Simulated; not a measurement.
# Cl6Ir2, r2SCAN: a self-consistent calculation at fixed positions

Program: an electronic-structure code (development build), plane waves with its own PAW datasets. The cell is a known structure type with other elements put in, at an estimated volume. It was generated, and needn't be a real material.

## Input

Lengths are in Å, energies in eV and positions fractional. Keys for the starting density, mixing and convergence are left out.

```yaml
crystal:
  lattice:
    - [5.005252, 0.0, 0.0]
    - [-2.502626, 4.334679, 0.0]
    - [0.0, 0.0, 7.617738]
  atoms:
    - { symbol: Cl, position: [0.818, 0.182, 0.083] }
    - { symbol: Cl, position: [0.636, 0.818, 0.583] }
    - { symbol: Cl, position: [0.818, 0.636, 0.083] }
    - { symbol: Cl, position: [0.182, 0.818, 0.583] }
    - { symbol: Cl, position: [0.364, 0.182, 0.083] }
    - { symbol: Cl, position: [0.182, 0.364, 0.583] }
    - { symbol: Ir, position: [0.3333, 0.6667, 0.25] }
    - { symbol: Ir, position: [0.6666, 0.3333, 0.75] }
kpoints:
  mp_grid: { grid: [4, 4, 3], shift: [0.0, 0.0, 0.0] }
magnetization:
  spin_polarized: false
scf:
  occupations: { method: gaussian, width: 0.0936 }
  lower_state_search: "off"
hamiltonian:
  pseudopotentials: { kind: paw }
  xc: r2scan
basis:
  ecutwfc: 500
```

## Result

- Free energy: -30383.4158 eV per cell, -3797.9270 eV per atom (its zero depends on the PAW datasets)
- Energy extrapolated to zero smearing: -30383.3760 eV per cell
- Valence electrons: 76
- k-points at the start of the run: 17
- Spin: not polarised

Electrons near each atom are the smooth valence density's integral over a sphere (radii in Å: Cl 1.28, Ir 1.40). The spheres may overlap, only waves up to 11 Å⁻¹ are summed, and the values aren't ionic charges.

| Atom | Electrons |
|---|---|
| Cl 1 | 6.29 |
| Cl 2 | 6.29 |
| Cl 3 | 6.28 |
| Cl 4 | 6.29 |
| Cl 5 | 6.29 |
| Cl 6 | 6.28 |
| Ir 7 | 15.47 |
| Ir 8 | 15.47 |

Long-wave Fourier components of the smooth valence density, as the integral over the cell of the density times exp(-iG·r), in electrons:

| h k l | d, Å | Re | Im |
|---|---|---|---|
| 0 1 0 | 4.335 | -11.1 | 0.00 |
| 1 0 0 | 4.335 | -11.1 | 0.00 |
| 1 -1 0 | 4.335 | -11.1 | 0.00 |
| 0 0 2 | 3.809 | -10.5 | -23.2 |
| 0 1 1 | 3.768 | 15.9 | -8.12 |
| 0 1 -1 | 3.768 | -15.9 | -8.12 |
| 1 0 1 | 3.767 | -15.9 | 8.11 |
| 1 0 -1 | 3.767 | 15.9 | 8.12 |
| 1 -1 1 | 3.767 | 15.9 | -8.11 |
| 1 -1 -1 | 3.767 | -15.9 | -8.12 |
| 0 1 2 | 2.861 | 10.1 | -0.88 |
| 0 1 -2 | 2.861 | 10.1 | 0.88 |
| 1 0 2 | 2.861 | 10.1 | -0.88 |
| 1 0 -2 | 2.861 | 10.1 | 0.89 |

This state isn't known to be the ground state.
